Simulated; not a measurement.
# Li4Sn2Ag2, PBE: a self-consistent calculation at fixed positions

Program: an electronic-structure code (development build), plane waves with its own PAW datasets. The cell is a slab in vacuum. It was generated, and needn't be a real material.

## Input

Lengths are in Å, energies in eV and positions fractional. Keys for the starting density, mixing and convergence are left out.

```yaml
crystal:
  lattice:
    - [4.779343, 0.0, 0.0]
    - [2.352402, -4.103524, 0.0]
    - [0.0, 0.0, 14.973229]
  atoms:
    - { symbol: Li, position: [0.259184, 0.290165, 0.031509] }
    - { symbol: Li, position: [0.605411, 0.641727, 0.320727] }
    - { symbol: Li, position: [0.970825, 0.977323, 0.16599] }
    - { symbol: Li, position: [0.215941, 0.364121, 0.408147] }
    - { symbol: Sn, position: [0.667244, 0.62759, 0.100256] }
    - { symbol: Sn, position: [0.994994, 0.946354, 0.377082] }
    - { symbol: Ag, position: [0.281767, 0.297619, 0.222787] }
    - { symbol: Ag, position: [0.606085, 0.590863, 0.474251] }
kpoints:
  mp_grid: { grid: [4, 5, 1], shift: [0.0, 0.0, 0.0] }
magnetization:
  spin_polarized: false
scf:
  occupations: { method: fermi_dirac, width: 0.0475 }
  lower_state_search: "off"
hamiltonian:
  pseudopotentials: { kind: paw }
  xc: pbe
basis:
  ecutwfc: 420
```

## Result

- Free energy: -28048.3122 eV per cell, -3506.0390 eV per atom (its zero depends on the PAW datasets)
- Energy extrapolated to zero smearing: -28048.2968 eV per cell
- Valence electrons: 78
- k-points at the start of the run: 11
- Spin: not polarised

Electrons near each atom are the smooth valence density's integral over a sphere (radii in Å: Li 1.40, Sn 1.40, Ag 1.40). The spheres may overlap, only waves up to 11 Å⁻¹ are summed, and the values aren't ionic charges.

| Atom | Electrons |
|---|---|
| Li 1 | 2.50 |
| Li 2 | 2.88 |
| Li 3 | 2.65 |
| Li 4 | 2.88 |
| Sn 5 | 12.17 |
| Sn 6 | 12.23 |
| Ag 7 | 17.93 |
| Ag 8 | 17.98 |

Long-wave Fourier components of the smooth valence density, as its integral over the cell times exp(-iG·r), in electrons:

| h k l | d, Å | Re | Im |
|---|---|---|---|
| 0 0 1 | 14.973 | -13.4 | -46.3 |
| 0 0 2 | 7.487 | 4.79 | 1.41 |
| 0 0 3 | 4.991 | -15.9 | -15.6 |
| 1 0 0 | 4.146 | -8.91 | 1.26 |
| 1 1 0 | 4.114 | -3.43 | -13.0 |
| 0 1 0 | 4.104 | -15.8 | 2.78 |
| 1 0 1 | 3.996 | -6.52 | -5.12 |
| 1 0 -1 | 3.996 | 8.76 | -5.60 |
| 1 1 1 | 3.967 | -14.4 | 12.6 |
| 1 1 -1 | 3.967 | -16.2 | -1.19 |
| 0 1 1 | 3.958 | -4.16 | -3.88 |
| 0 1 -1 | 3.958 | 7.27 | -12.2 |
| 0 0 4 | 3.743 | 3.74 | 12.5 |
| 1 0 2 | 3.627 | -8.67 | 29.1 |

This state isn't known to be the ground state.
